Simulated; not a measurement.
# Ba2YbTaO6, PBEsol +U: a self-consistent calculation at fixed positions

Program: an electronic-structure code (development build), plane waves with its own PAW datasets. The cell matches entry 1522005 of the Crystallography Open Database, at 1.006 times its volume per atom.

## Input

Lengths are in Å, energies in eV and positions fractional. Keys for the starting density, mixing and convergence are left out.

```yaml
crystal:
  lattice:
    - [0.0, 4.203606, 4.203606]
    - [4.203606, 0.0, 4.203606]
    - [4.203606, 4.203606, 0.0]
  atoms:
    - { symbol: Ba, position: [0.25, 0.25, 0.25] }
    - { symbol: Ba, position: [0.75, 0.75, 0.75] }
    - { symbol: Yb, position: [0.5, 0.5, 0.5] }
    - { symbol: Ta, position: [0.0, 0.0, 0.0] }
    - { symbol: O, position: [0.763, 0.237, 0.237] }
    - { symbol: O, position: [0.237, 0.763, 0.237] }
    - { symbol: O, position: [0.237, 0.763, 0.763] }
    - { symbol: O, position: [0.763, 0.237, 0.763] }
    - { symbol: O, position: [0.237, 0.237, 0.763] }
    - { symbol: O, position: [0.763, 0.763, 0.237] }
kpoints:
  mp_grid: { grid: [4, 4, 4], shift: [0.0, 0.0, 0.0] }
magnetization:
  spin_polarized: true
scf:
  occupations: { method: fermi_dirac, width: 0.0358 }
hamiltonian:
  pseudopotentials: { kind: paw }
  xc: pbesol
  hubbard:
    projectors: all-electron-ortho-atomic
    sites: [{ species: Yb, l: f, u_eff: 4.34 }]
    double_counting: amf
basis:
  ecutwfc: 420
```

## Result

- Free energy: -38590.5915 eV per cell, -3859.0591 eV per atom (its zero depends on the PAW datasets)
- Energy extrapolated to zero smearing: -38590.5915 eV per cell
- Valence electrons: 93
- k-points at the start of the run: 36 (the crystal's symmetry wasn't imposed)
- Spin: collinear
- Total spin moment of the cell: about 1.0 μB

Electrons near each atom are the smooth valence density's integral over a sphere (radii in Å: Ba 1.40, Yb 1.40, Ta 1.40, O 0.95). The spheres may overlap, only waves up to 11 Å⁻¹ are summed, and the values aren't ionic charges. The spin moments are the program's own, from other spheres that don't overlap.

| Atom | Electrons | Spin moment, μB |
|---|---|---|
| Ba 1 | 7.36 | 0.00 |
| Ba 2 | 7.36 | 0.00 |
| Yb 3 | 22.25 | 0.98 |
| Ta 4 | 11.95 | 0.00 |
| O 5 | 5.71 | 0.00 |
| O 6 | 5.71 | 0.00 |
| O 7 | 5.71 | 0.00 |
| O 8 | 5.71 | 0.00 |
| O 9 | 5.71 | 0.00 |
| O 10 | 5.71 | 0.00 |

Eigenvalues of the Hubbard occupation matrices (spin up; spin down):

- Yb 3 4f: 1.00 1.00 1.00 1.00 1.00 1.00 1.00; 0.02 1.00 1.00 1.00 1.00 1.00 1.00

Long-wave Fourier components of the smooth valence density, as its integral over the cell times exp(-iG·r), in electrons:

| h k l | d, Å | Re | Im |
|---|---|---|---|
| 0 0 1 | 4.854 | -7.91 | 0.00 |
| 0 1 0 | 4.854 | -7.91 | 0.00 |
| 1 0 0 | 4.854 | -7.91 | 0.00 |
| 1 1 1 | 4.854 | -7.91 | 0.00 |
| 0 1 1 | 4.204 | 27.5 | 0.00 |
| 1 0 1 | 4.204 | 27.5 | 0.00 |
| 1 1 0 | 4.204 | 27.5 | 0.00 |
| 0 1 -1 | 2.972 | 20.5 | 0.00 |
| 1 0 -1 | 2.972 | 20.5 | 0.00 |
| 1 1 2 | 2.972 | 20.5 | 0.00 |
| 1 2 1 | 2.972 | 20.5 | 0.00 |
| 1 -1 0 | 2.972 | 20.5 | 0.00 |
| 2 1 1 | 2.972 | 20.5 | 0.00 |
| 0 1 2 | 2.535 | -9.99 | 0.00 |

This state isn't known to be the ground state.
